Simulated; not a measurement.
# ReF2H2, a composed functional: a self-consistent calculation at fixed positions

Program: an electronic-structure code (development build), plane waves with its own PAW datasets. The system is an isolated atom, molecule or cluster in a periodic box.

## Input

Lengths are in Å, energies in eV and positions fractional. Keys for the starting density, mixing and convergence are left out.

```yaml
crystal:
  lattice:
    - [14.755655, 0.0, 0.0]
    - [0.0, 14.964159, 0.0]
    - [0.0, 0.0, 15.20984]
  atoms:
    - { symbol: Re, position: [0.473334338, 0.4795739, 0.512374145], spin: 2 }
    - { symbol: F, position: [0.448003159, 0.410658226, 0.392443786] }
    - { symbol: F, position: [0.404523372, 0.601113083, 0.515402948] }
    - { symbol: H, position: [0.595476628, 0.495208016, 0.528404483] }
    - { symbol: H, position: [0.427189547, 0.398886917, 0.607556214] }
kpoints:
  mp_grid: { grid: [1, 1, 1], shift: [0.0, 0.0, 0.0] }
magnetization:
  spin_polarized: true
scf:
  occupations: { method: fermi_dirac }
hamiltonian:
  pseudopotentials: { kind: paw }
  xc: { exchange: rpbe, correlation: pbe }
basis:
  ecutwfc: 420
```

## Result

- Free energy: -12528.4916 eV per cell, -2505.6983 eV per atom (its zero depends on the PAW datasets)
- Energy extrapolated to zero smearing: -12528.4772 eV per cell
- Valence electrons: 31
- k-points at the start of the run: 1
- Spin: collinear
- Total spin moment of the cell: about 3.0 μB

Electrons near each atom are the smooth valence density's integral over a sphere (radii in Å: Re 1.40, F 0.96, H 0.66). The spheres may overlap, only waves up to 11 Å⁻¹ are summed, and the values aren't ionic charges. The spin moments are the program's own, from other spheres that don't overlap.

| Atom | Electrons | Spin moment, μB |
|---|---|---|
| Re 1 | 13.03 | 1.27 |
| F 2 | 6.58 | 0.10 |
| F 3 | 6.59 | 0.10 |
| H 4 | 0.61 | -0.05 |
| H 5 | 0.54 | -0.09 |

Long-wave Fourier components of the smooth valence density, as its integral over the cell times exp(-iG·r), in electrons:

| h k l | d, Å | Re | Im |
|---|---|---|---|
| 0 0 1 | 15.210 | -28.5 | -1.85 |
| 0 1 0 | 14.964 | -27.6 | -2.02 |
| 1 0 0 | 14.756 | -28.3 | -8.53 |
| 0 1 1 | 10.667 | 23.2 | 2.44 |
| 0 1 -1 | 10.667 | 27.7 | -0.41 |
| 1 0 1 | 10.591 | 25.3 | 9.62 |
| 1 0 -1 | 10.591 | 26.7 | 5.94 |
| 1 1 0 | 10.507 | 25.9 | 9.56 |
| 1 -1 0 | 10.507 | 24.6 | 4.74 |
| 1 1 1 | 8.645 | -21.5 | -8.62 |
| 1 1 -1 | 8.645 | -26.9 | -7.39 |
| 1 -1 1 | 8.645 | -23.8 | -7.29 |
| 1 -1 -1 | 8.645 | -20.9 | -2.83 |
| 0 0 2 | 7.605 | 22.2 | 2.05 |

This state isn't known to be the ground state.
